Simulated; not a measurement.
# Sn8Ru2Li2Ni, PBE: a self-consistent calculation at fixed positions

Program: an electronic-structure code (development build), plane waves with its own PAW datasets. The cell is a crystal's, with a point defect. It was generated, and needn't be a real material.

## Input

Lengths are in Å, energies in eV and positions fractional. Keys for the starting density, mixing and convergence are left out.

```yaml
crystal:
  lattice:
    - [0.052388, 6.418572, -0.119319]
    - [7.056046, 0.052388, -0.188493]
    - [3.713091, 3.33605, -6.013998]
  atoms:
    - { symbol: Sn, position: [0.693087, 0.543666, 0.260622] }
    - { symbol: Sn, position: [0.517373, 0.007446, 0.282081] }
    - { symbol: Sn, position: [0.00914, 0.203755, 0.277068] }
    - { symbol: Sn, position: [0.209015, 0.711788, 0.263401] }
    - { symbol: Sn, position: [0.810067, 0.305667, 0.711359] }
    - { symbol: Sn, position: [0.990335, 0.800547, 0.714211] }
    - { symbol: Sn, position: [0.475011, 0.97917, 0.731233] }
    - { symbol: Sn, position: [0.30724, 0.480265, 0.719747] }
    - { symbol: Ru, position: [0.24404, 0.241792, 0.504029] }
    - { symbol: Ru, position: [0.749461, 0.752506, 0.493055] }
    - { symbol: Li, position: [0.004881, 0.018814, 0.988849] }
    - { symbol: Li, position: [0.498104, 0.491212, 0.006157] }
    - { symbol: Ni, position: [0.906724, 0.440168, 0.99655] }
kpoints:
  mp_grid: { grid: [3, 3, 3], shift: [0.0, 0.5, 0.5] }
magnetization:
  spin_polarized: false
scf:
  occupations: { method: fermi_dirac }
  lower_state_search: "off"
hamiltonian:
  pseudopotentials: { kind: paw }
  xc: pbe
basis:
  ecutwfc: 420
```

## Result

- Free energy: -66201.4237 eV per cell, -5092.4172 eV per atom (its zero depends on the PAW datasets)
- Energy extrapolated to zero smearing: -66201.3381 eV per cell
- Valence electrons: 168
- k-points at the start of the run: 14
- Spin: not polarised

Electrons near each atom are the smooth valence density's integral over a sphere (radii in Å: Sn 1.40, Ru 1.40, Li 1.40, Ni 1.38). The spheres may overlap, only waves up to 11 Å⁻¹ are summed, and the values aren't ionic charges.

| Atom | Electrons |
|---|---|
| Sn 1 | 12.33 |
| Sn 2 | 12.26 |
| Sn 3 | 12.33 |
| Sn 4 | 12.24 |
| Sn 5 | 12.25 |
| Sn 6 | 12.43 |
| Sn 7 | 12.22 |
| Sn 8 | 12.34 |
| Ru 9 | 15.09 |
| Ru 10 | 15.12 |
| Li 11 | 2.78 |
| Li 12 | 2.78 |
| Ni 13 | 18.20 |

Long-wave Fourier components of the smooth valence density, as its integral over the cell times exp(-iG·r), in electrons:

| h k l | d, Å | Re | Im |
|---|---|---|---|
| 0 1 1 | 6.185 | -13.7 | -6.50 |
| 0 1 0 | 5.900 | -13.9 | -3.52 |
| 0 0 1 | 5.851 | -21.5 | -0.27 |
| 1 0 1 | 5.710 | 14.5 | 10.3 |
| 1 0 0 | 5.544 | 13.5 | 8.08 |
| 1 1 1 | 4.778 | -4.27 | -12.4 |
| 1 -1 0 | 4.711 | -9.36 | -1.69 |
| 1 1 2 | 3.819 | -24.3 | -15.0 |
| 1 -1 -1 | 3.687 | -31.7 | -2.47 |
| 1 -1 1 | 3.652 | -27.6 | -5.22 |
| 1 1 0 | 3.593 | -22.3 | -16.4 |
| 0 2 1 | 3.524 | 6.37 | 11.8 |
| 0 1 2 | 3.493 | -13.5 | -4.34 |
| 1 0 2 | 3.386 | 12.5 | 7.17 |

This state isn't known to be the ground state.
